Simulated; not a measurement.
# HgIF6H3, a composed functional: a self-consistent calculation at fixed positions

Program: an electronic-structure code (development build), plane waves with its own PAW datasets. The cell is a known structure type with other elements put in, at an estimated volume, with no exact symmetry. It was generated, and needn't be a real material.

## Input

Lengths are in Å, energies in eV and positions fractional. Keys for the starting density, mixing and convergence are left out.

```yaml
crystal:
  lattice:
    - [5.078489, 0.0, 0.0]
    - [2.471545, 5.035926, 0.0]
    - [1.388486, 2.076578, 5.374527]
  atoms:
    - { symbol: Hg, position: [0.0, 0.0, 0.0] }
    - { symbol: I, position: [0.52212, 0.52248, 0.48254] }
    - { symbol: F, position: [0.7799, 0.4264, 0.7348] }
    - { symbol: F, position: [0.5422, 0.89, 0.3179] }
    - { symbol: F, position: [0.5049, 0.1288, 0.6672] }
    - { symbol: H, position: [0.692883, 0.131804, 0.69924] }
    - { symbol: F, position: [0.271, 0.5785, 0.2407] }
    - { symbol: F, position: [0.87, 0.3415, 0.2739] }
    - { symbol: H, position: [0.938767, 0.269294, 0.44834] }
    - { symbol: F, position: [0.1726, 0.6679, 0.7013] }
    - { symbol: H, position: [0.208726, 0.547688, 0.885459] }
kpoints:
  mp_grid: { grid: [4, 4, 4], shift: [0.5, 0.0, 0.5] }
magnetization:
  spin_polarized: false
scf:
  occupations: { method: fermi_dirac }
  lower_state_search: "off"
hamiltonian:
  pseudopotentials: { kind: paw }
  xc:
    exchange: { pbe: { weight: 1.0, kappa: 0.762, mu: 0.2076 } }
    correlation: pbe
basis:
  ecutwfc: 420
```

## Result

- Free energy: -26168.8814 eV per cell, -2378.9892 eV per atom (its zero depends on the PAW datasets)
- Energy extrapolated to zero smearing: -26168.8435 eV per cell
- Valence electrons: 82
- k-points at the start of the run: 32
- Spin: not polarised

Electrons near each atom are the smooth valence density's integral over a sphere (radii in Å: Hg 1.40, I 1.40, F 0.96, H 0.66). The spheres may overlap, only waves up to 11 Å⁻¹ are summed, and the values aren't ionic charges.

| Atom | Electrons |
|---|---|
| Hg 1 | 18.66 |
| I 2 | 15.91 |
| F 3 | 6.78 |
| F 4 | 6.72 |
| F 5 | 6.84 |
| H 6 | 0.94 |
| F 7 | 6.76 |
| F 8 | 6.84 |
| H 9 | 0.91 |
| F 10 | 6.84 |
| H 11 | 0.84 |

Long-wave Fourier components of the smooth valence density, as its integral over the cell times exp(-iG·r), in electrons:

| h k l | d, Å | Re | Im |
|---|---|---|---|
| 0 0 1 | 5.375 | -6.13 | -1.08 |
| 0 1 0 | 4.697 | -5.37 | 0.64 |
| 1 0 0 | 4.550 | -0.83 | 2.99 |
| 0 1 1 | 4.411 | 28.7 | 0.52 |
| 1 1 0 | 4.177 | 28.2 | -2.55 |
| 1 1 1 | 4.140 | -1.01 | 3.56 |
| 1 0 1 | 3.583 | 27.5 | -1.48 |
| 1 0 -1 | 3.372 | 28.9 | -4.54 |
| 0 1 -1 | 3.036 | 17.2 | -1.32 |
| 1 1 -1 | 2.823 | 11.7 | 1.93 |
| 0 1 2 | 2.809 | 9.45 | 0.63 |
| 1 1 2 | 2.788 | 26.7 | -2.28 |
| 1 2 1 | 2.780 | 10.6 | -0.42 |
| 1 -1 0 | 2.774 | -2.02 | 3.34 |

This state isn't known to be the ground state.
